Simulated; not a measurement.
# K2PdCl6, a composed functional: a self-consistent calculation at fixed positions

Program: an electronic-structure code (development build), plane waves with its own PAW datasets. The cell is strained, with displaced atoms. It was generated, and needn't be a real material.

## Input

Lengths are in Å, energies in eV and positions fractional. Keys for the starting density, mixing and convergence are left out.

```yaml
crystal:
  lattice:
    - [-0.03184, 4.122143, 4.040024]
    - [4.001656, -0.041268, 4.049452]
    - [3.973292, 4.103207, -0.012903]
  atoms:
    - { symbol: K, position: [0.275322, 0.241445, 0.231496] }
    - { symbol: K, position: [0.741198, 0.750483, 0.774818] }
    - { symbol: Pd, position: [0.999571, 0.026216, 0.986324] }
    - { symbol: Cl, position: [0.764478, 0.221101, 0.265681] }
    - { symbol: Cl, position: [0.203919, 0.751296, 0.2542] }
    - { symbol: Cl, position: [0.238406, 0.753763, 0.763572] }
    - { symbol: Cl, position: [0.752224, 0.219096, 0.782291] }
    - { symbol: Cl, position: [0.220314, 0.264823, 0.800773] }
    - { symbol: Cl, position: [0.714903, 0.775202, 0.252119] }
kpoints:
  mp_grid: { grid: [2, 2, 2], shift: [0, 0, 0] }
magnetization:
  spin_polarized: false
scf:
  occupations: { method: fermi_dirac }
hamiltonian:
  pseudopotentials: { kind: paw }
  xc:
    exchange: pbe
    correlation: pbe
    exx: { coeff: 0.259, omega: 0.248 }
basis:
  ecutwfc: 420
```

## Result

The hybrid ran on the mesh above. Its free energy and density were then corrected to a 4×4×4 mesh, by adding the change that a PBE run showed between the two meshes.

- Free energy: -16528.3199 eV per cell, -1836.4800 eV per atom (its zero depends on the PAW datasets)
- Valence electrons: 78
- k-points at the start of the run: 8
- Spin: not polarised

Electrons near each atom are the smooth valence density's integral over a sphere (radii in Å: K 1.40, Pd 1.40, Cl 1.28). The spheres may overlap, only waves up to 11 Å⁻¹ are summed, and the values aren't ionic charges.

| Atom | Electrons |
|---|---|
| K 1 | 8.14 |
| K 2 | 8.08 |
| Pd 3 | 20.42 |
| Cl 4 | 6.94 |
| Cl 5 | 6.80 |
| Cl 6 | 6.77 |
| Cl 7 | 7.07 |
| Cl 8 | 7.05 |
| Cl 9 | 6.56 |

Long-wave Fourier components of the smooth valence density, as the integral over the cell of the density times exp(-iG·r), in electrons:

| h k l | d, Å | Re | Im |
|---|---|---|---|
| 0 1 0 | 4.720 | 17.4 | -2.18 |
| 1 0 0 | 4.706 | 15.5 | 0.33 |
| 0 0 1 | 4.676 | 18.9 | 0.77 |
| 1 1 1 | 4.657 | 14.0 | -0.72 |
| 1 0 1 | 4.133 | 10.8 | 1.33 |
| 1 1 0 | 4.051 | 10.2 | 0.20 |
| 0 1 1 | 4.003 | 10.2 | -3.94 |
| 0 1 -1 | 2.901 | 13.9 | -2.89 |
| 1 -1 0 | 2.897 | 13.8 | 3.56 |
| 2 1 1 | 2.885 | 14.5 | -4.37 |
| 1 1 2 | 2.854 | 13.4 | -1.31 |
| 1 0 -1 | 2.849 | 13.9 | -2.55 |
| 1 2 1 | 2.846 | 13.6 | -0.48 |
| 1 -1 1 | 2.494 | 9.71 | 2.60 |

This state isn't known to be the ground state.
